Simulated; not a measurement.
# Ni3CoSn2Hf4, a composed functional: a self-consistent calculation at fixed positions

Program: an electronic-structure code (development build), plane waves with its own PAW datasets. The cell is a crystal's, with a point defect. It was generated, and needn't be a real material.

## Input

Lengths are in Å, energies in eV and positions fractional. Keys for the starting density, mixing and convergence are left out.

```yaml
crystal:
  lattice:
    - [6.846746, -0.010937, 0.00679]
    - [-0.010937, 7.113819, -0.035194]
    - [0.003281, -0.017007, 3.366507]
  atoms:
    - { symbol: Ni, position: [0.392418, 0.857109, 0.029539] }
    - { symbol: Ni, position: [0.133481, 0.379086, 0.016967] }
    - { symbol: Co, position: [0.63003, 0.133318, 0.985266] }
    - { symbol: Ni, position: [0.890055, 0.61708, 0.997088] }
    - { symbol: Sn, position: [0.001532, 0.990382, 0.970651] }
    - { symbol: Sn, position: [0.504578, 0.491702, 0.010121] }
    - { symbol: Hf, position: [0.173832, 0.665687, 0.502333] }
    - { symbol: Hf, position: [0.325108, 0.181004, 0.501229] }
    - { symbol: Hf, position: [0.820911, 0.334457, 0.505073] }
    - { symbol: Hf, position: [0.669377, 0.833206, 0.487746] }
kpoints:
  mp_grid: { grid: [2, 2, 3], shift: [0, 0, 0] }
magnetization:
  spin_polarized: false
scf:
  occupations: { method: fermi_dirac, width: 0.0182 }
hamiltonian:
  pseudopotentials: { kind: paw }
  xc:
    exchange: pbe
    correlation: pbe
    exx: { coeff: 0.268, omega: 0.213 }
basis:
  ecutwfc: 420
```

## Result

The hybrid ran on the mesh above. Its free energy and density were then corrected to a 3×3×5 mesh, by adding the change that a PBE run showed between the two meshes.

- Free energy: -97584.7497 eV per cell, -9758.4750 eV per atom (its zero depends on the PAW datasets)
- Valence electrons: 203
- k-points at the start of the run: 8
- Spin: not polarised

Electrons near each atom are the smooth valence density's integral over a sphere (radii in Å: Ni 1.38, Co 1.39, Sn 1.40, Hf 1.40). The spheres may overlap, only waves up to 11 Å⁻¹ are summed, and the values aren't ionic charges.

| Atom | Electrons |
|---|---|
| Ni 1 | 18.09 |
| Ni 2 | 18.17 |
| Co 3 | 17.11 |
| Ni 4 | 18.12 |
| Sn 5 | 12.44 |
| Sn 6 | 12.57 |
| Hf 7 | 24.07 |
| Hf 8 | 23.97 |
| Hf 9 | 24.06 |
| Hf 10 | 24.00 |

Long-wave Fourier components of the smooth valence density, as its integral over the cell times exp(-iG·r), in electrons:

| h k l | d, Å | Re | Im |
|---|---|---|---|
| 0 1 0 | 7.114 | -5.87 | 0.23 |
| 1 0 0 | 6.847 | -0.88 | -0.59 |
| 1 -1 0 | 4.941 | -29.6 | 2.53 |
| 1 1 0 | 4.925 | -28.6 | 3.36 |
| 0 2 0 | 3.557 | -24.7 | 4.92 |
| 2 0 0 | 3.423 | -21.9 | -1.65 |
| 0 0 1 | 3.366 | -0.26 | -2.05 |
| 1 -2 0 | 3.160 | 23.1 | 8.72 |
| 1 2 0 | 3.152 | -9.56 | -1.01 |
| 2 -1 0 | 3.088 | -9.10 | -9.04 |
| 2 1 0 | 3.081 | 13.6 | 6.93 |
| 0 1 -1 | 3.055 | -4.82 | 0.61 |
| 0 1 1 | 3.031 | 1.47 | 2.84 |
| 1 0 1 | 3.023 | -1.49 | 3.04 |

This state isn't known to be the ground state.
